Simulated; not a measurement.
# Pd2LaV3, PBE: a self-consistent calculation at fixed positions

Program: an electronic-structure code (development build), plane waves with its own PAW datasets. The cell is a known structure type with other elements put in, at an estimated volume. It was generated, and needn't be a real material.

## Input

Lengths are in Å, energies in eV and positions fractional. Keys for the starting density, mixing and convergence are left out.

```yaml
crystal:
  lattice:
    - [5.46235246, 0.0, 0.0]
    - [-2.73117623, 4.73053895, 0.0]
    - [0.0, 0.0, 4.19152988]
  atoms:
    - { symbol: Pd, position: [0.3333, 0.6667, 0.0], spin: 1, spin_axis: [0.16011, -0.90174, 0.40153] }
    - { symbol: Pd, position: [0.6666, 0.3333, 0.0], spin: 1, spin_axis: [0.13303, 0.41728, -0.89899] }
    - { symbol: La, position: [0.0, 0.0, 0.0] }
    - { symbol: V, position: [0.5, 0.0, 0.5], spin: 2, spin_axis: [0.37858, -0.06293, -0.92343] }
    - { symbol: V, position: [0.5, 0.5, 0.5], spin: 2, spin_axis: [-0.86294, 0.12529, 0.48953] }
    - { symbol: V, position: [0.0, 0.5, 0.5], spin: 2, spin_axis: [-0.8074, 0.44913, -0.38259] }
kpoints:
  mp_grid: { grid: [4, 4, 4], shift: [0.0, 0.0, 0.0] }
magnetization:
  noncollinear: true
  spin_orbit: false
scf:
  occupations: { method: fermi_dirac }
hamiltonian:
  pseudopotentials: { kind: paw }
  xc: pbe
basis:
  ecutwfc: 420
```

## Result

- Free energy: -28932.9376 eV per cell, -4822.1563 eV per atom (its zero depends on the PAW datasets)
- Energy extrapolated to zero smearing: -28932.7774 eV per cell
- Valence electrons: 86
- k-points at the start of the run: 48
- Spin: spinor wavefunctions
- Total spin moment of the cell: about (0.0, 0.0, 0.0) μB

Electrons near each atom are the smooth valence density's integral over a sphere (radii in Å: Pd 1.40, La 1.40, V 1.40). The spheres may overlap, only waves up to 11 Å⁻¹ are summed, and the values aren't ionic charges. The spin moments are the program's own, under a smooth weight round each atom that overlaps its neighbours', so an atom can show some of a neighbour's spin and they needn't add up to the total.

| Atom | Electrons | Spin moment (x, y, z), μB |
|---|---|---|
| Pd 1 | 17.52 | 0.00, 0.00, 0.00 |
| Pd 2 | 17.52 | 0.00, 0.00, 0.00 |
| La 3 | 8.24 | 0.00, 0.00, 0.00 |
| V 4 | 12.23 | 0.56, -0.61, -0.94 |
| V 5 | 12.23 | -0.79, -0.61, 0.75 |
| V 6 | 12.23 | 0.24, 1.21, 0.19 |

Long-wave Fourier components of the smooth valence density, as its integral over the cell times exp(-iG·r), in electrons:

| h k l | d, Å | Re | Im |
|---|---|---|---|
| 0 1 0 | 4.731 | -18.6 | 0.00 |
| 1 0 0 | 4.731 | -18.6 | 0.00 |
| 1 -1 0 | 4.731 | -18.6 | 0.00 |
| 0 0 1 | 4.191 | 4.38 | 0.00 |
| 0 1 1 | 3.137 | 0.88 | 0.00 |
| 0 1 -1 | 3.137 | 0.88 | 0.00 |
| 1 0 1 | 3.137 | 0.87 | 0.00 |
| 1 0 -1 | 3.137 | 0.87 | 0.00 |
| 1 -1 1 | 3.137 | 0.87 | 0.00 |
| 1 -1 -1 | 3.137 | 0.87 | 0.00 |
| 1 1 0 | 2.731 | 17.1 | 0.01 |
| 1 -2 0 | 2.731 | 17.1 | 0.01 |
| 2 -1 0 | 2.731 | 17.1 | 0.01 |
| 0 2 0 | 2.365 | 13.6 | 0.00 |

This state isn't known to be the ground state.
